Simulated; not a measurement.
# Ba3O8P2, r2SCAN: a self-consistent calculation at fixed positions

Program: an electronic-structure code (development build), plane waves with its own PAW datasets. The cell is strained, with displaced atoms. It was generated, and needn't be a real material.

## Input

Lengths are in Å, energies in eV and positions fractional. Keys for the starting density, mixing and convergence are left out.

```yaml
crystal:
  lattice:
    - [2.116177, -5.160822, -0.002763]
    - [2.046126, -2.218367, -4.747594]
    - [5.826092, 5.128213, 0.096344]
  atoms:
    - { symbol: Ba, position: [0.423589, 0.779165, 0.613119] }
    - { symbol: Ba, position: [0.590477, 0.212613, 0.365695] }
    - { symbol: O, position: [0.66306, 0.670103, 0.001178] }
    - { symbol: O, position: [0.320903, 0.338008, 0.980096] }
    - { symbol: Ba, position: [0.989276, 0.996441, 0.995401] }
    - { symbol: O, position: [0.01849, 0.267623, 0.311486] }
    - { symbol: O, position: [0.033317, 0.72223, 0.309354] }
    - { symbol: O, position: [0.584598, 0.70249, 0.319809] }
    - { symbol: O, position: [0.972187, 0.73063, 0.683401] }
    - { symbol: O, position: [0.432038, 0.267436, 0.68527] }
    - { symbol: O, position: [0.968182, 0.290262, 0.681342] }
    - { symbol: P, position: [0.818399, 0.604969, 0.235691] }
    - { symbol: P, position: [0.191525, 0.406646, 0.772291] }
kpoints:
  mp_grid: { grid: [4, 4, 3], shift: [0.0, 0.5, 0.5] }
magnetization:
  spin_polarized: false
scf:
  occupations: { method: fermi_dirac }
  lower_state_search: "off"
hamiltonian:
  pseudopotentials: { kind: paw }
  xc: r2scan
basis:
  ecutwfc: 500
```

## Result

- Free energy: -23979.1928 eV per cell, -1844.5533 eV per atom (its zero depends on the PAW datasets)
- Energy extrapolated to zero smearing: -23979.1928 eV per cell
- Valence electrons: 88
- k-points at the start of the run: 24
- Spin: not polarised

Electrons near each atom are the smooth valence density's integral over a sphere (radii in Å: Ba 1.40, O 0.95, P 1.39). The spheres may overlap, only waves up to 11 Å⁻¹ are summed, and the values aren't ionic charges.

| Atom | Electrons |
|---|---|
| Ba 1 | 7.37 |
| Ba 2 | 7.36 |
| O 3 | 5.73 |
| O 4 | 5.94 |
| Ba 5 | 7.31 |
| O 6 | 5.84 |
| O 7 | 5.86 |
| O 8 | 5.96 |
| O 9 | 5.88 |
| O 10 | 5.91 |
| O 11 | 5.82 |
| P 12 | 8.69 |
| P 13 | 9.31 |

Long-wave Fourier components of the smooth valence density, as the integral over the cell of the density times exp(-iG·r), in electrons:

| h k l | d, Å | Re | Im |
|---|---|---|---|
| 0 0 1 | 7.183 | -4.77 | 0.10 |
| 0 1 0 | 4.759 | -7.47 | 0.34 |
| 1 1 0 | 4.758 | -6.77 | 0.37 |
| 1 0 -1 | 4.663 | -7.21 | 0.02 |
| 1 0 0 | 4.460 | 4.55 | 1.28 |
| 0 1 1 | 4.402 | 5.77 | -0.36 |
| 1 1 -1 | 4.393 | 4.37 | 2.84 |
| 1 1 1 | 3.644 | -6.04 | -0.21 |
| 0 1 -1 | 3.641 | -5.51 | -0.14 |
| 0 0 2 | 3.591 | -10.0 | 1.19 |
| 1 0 -2 | 3.525 | -6.31 | -0.01 |
| 1 0 1 | 3.274 | 8.10 | -0.91 |
| 0 1 2 | 3.197 | 7.30 | 0.78 |
| 1 1 -2 | 3.191 | 7.26 | -1.71 |

This state isn't known to be the ground state.
